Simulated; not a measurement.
# Fe2Sr2As4, r2SCAN: a self-consistent calculation at fixed positions

Program: an electronic-structure code (development build), plane waves with its own PAW datasets. The cell is a known structure type with other elements put in, at an estimated volume. It was generated, and needn't be a real material.

## Input

Lengths are in Å, energies in eV and positions fractional. Keys for the starting density, mixing and convergence are left out.

```yaml
crystal:
  lattice:
    - [0.0, 4.168947, 0.0]
    - [4.168947, 0.0, 0.0]
    - [2.084473, 2.084473, -10.527046]
  atoms:
    - { symbol: Fe, position: [0.75, 0.25, 0.5] }
    - { symbol: Fe, position: [0.25, 0.75, 0.5] }
    - { symbol: Sr, position: [0.1143, 0.1143, 0.7714] }
    - { symbol: Sr, position: [0.8857, 0.8857, 0.2286] }
    - { symbol: As, position: [0.3265, 0.3265, 0.347] }
    - { symbol: As, position: [0.6735, 0.6735, 0.653] }
    - { symbol: As, position: [0.5, 0.0, 0.0] }
    - { symbol: As, position: [0.0, 0.5, 0.0] }
kpoints:
  mp_grid: { grid: [5, 5, 2], shift: [0.5, 0.5, 0.0] }
magnetization:
  spin_polarized: false
scf:
  occupations: { method: fermi_dirac, width: 0.1054 }
  lower_state_search: "off"
hamiltonian:
  pseudopotentials: { kind: paw }
  xc: r2scan
basis:
  ecutwfc: 500
```

## Result

- Free energy: -35542.2600 eV per cell, -4442.7825 eV per atom (its zero depends on the PAW datasets)
- Energy extrapolated to zero smearing: -35542.1223 eV per cell
- Valence electrons: 112
- k-points at the start of the run: 18
- Spin: not polarised

Electrons near each atom are the smooth valence density's integral over a sphere (radii in Å: Fe 1.40, Sr 1.40, As 1.40). The spheres may overlap, only waves up to 11 Å⁻¹ are summed, and the values aren't ionic charges.

| Atom | Electrons |
|---|---|
| Fe 1 | 15.36 |
| Fe 2 | 15.36 |
| Sr 3 | 8.06 |
| Sr 4 | 8.06 |
| As 5 | 14.09 |
| As 6 | 14.09 |
| As 7 | 13.89 |
| As 8 | 13.89 |

Long-wave Fourier components of the smooth valence density, as its integral over the cell times exp(-iG·r), in electrons:

| h k l | d, Å | Re | Im |
|---|---|---|---|
| 0 0 1 | 10.527 | -16.2 | 0.00 |
| 0 0 2 | 5.263 | 31.2 | 0.00 |
| 0 1 0 | 4.090 | -1.63 | 0.00 |
| 0 1 1 | 4.090 | -1.63 | 0.00 |
| 1 0 0 | 4.090 | -1.63 | 0.00 |
| 1 0 1 | 4.090 | -1.63 | 0.00 |
| 0 1 -1 | 3.584 | 16.1 | 0.00 |
| 1 0 -1 | 3.584 | 16.1 | 0.00 |
| 0 1 2 | 3.584 | 16.1 | 0.00 |
| 1 0 2 | 3.584 | 16.1 | 0.00 |
| 0 0 3 | 3.509 | 14.1 | 0.00 |
| 0 1 -2 | 2.963 | -21.6 | 0.00 |
| 1 0 -2 | 2.963 | -21.6 | 0.00 |
| 0 1 3 | 2.963 | -21.6 | 0.00 |

This state isn't known to be the ground state.
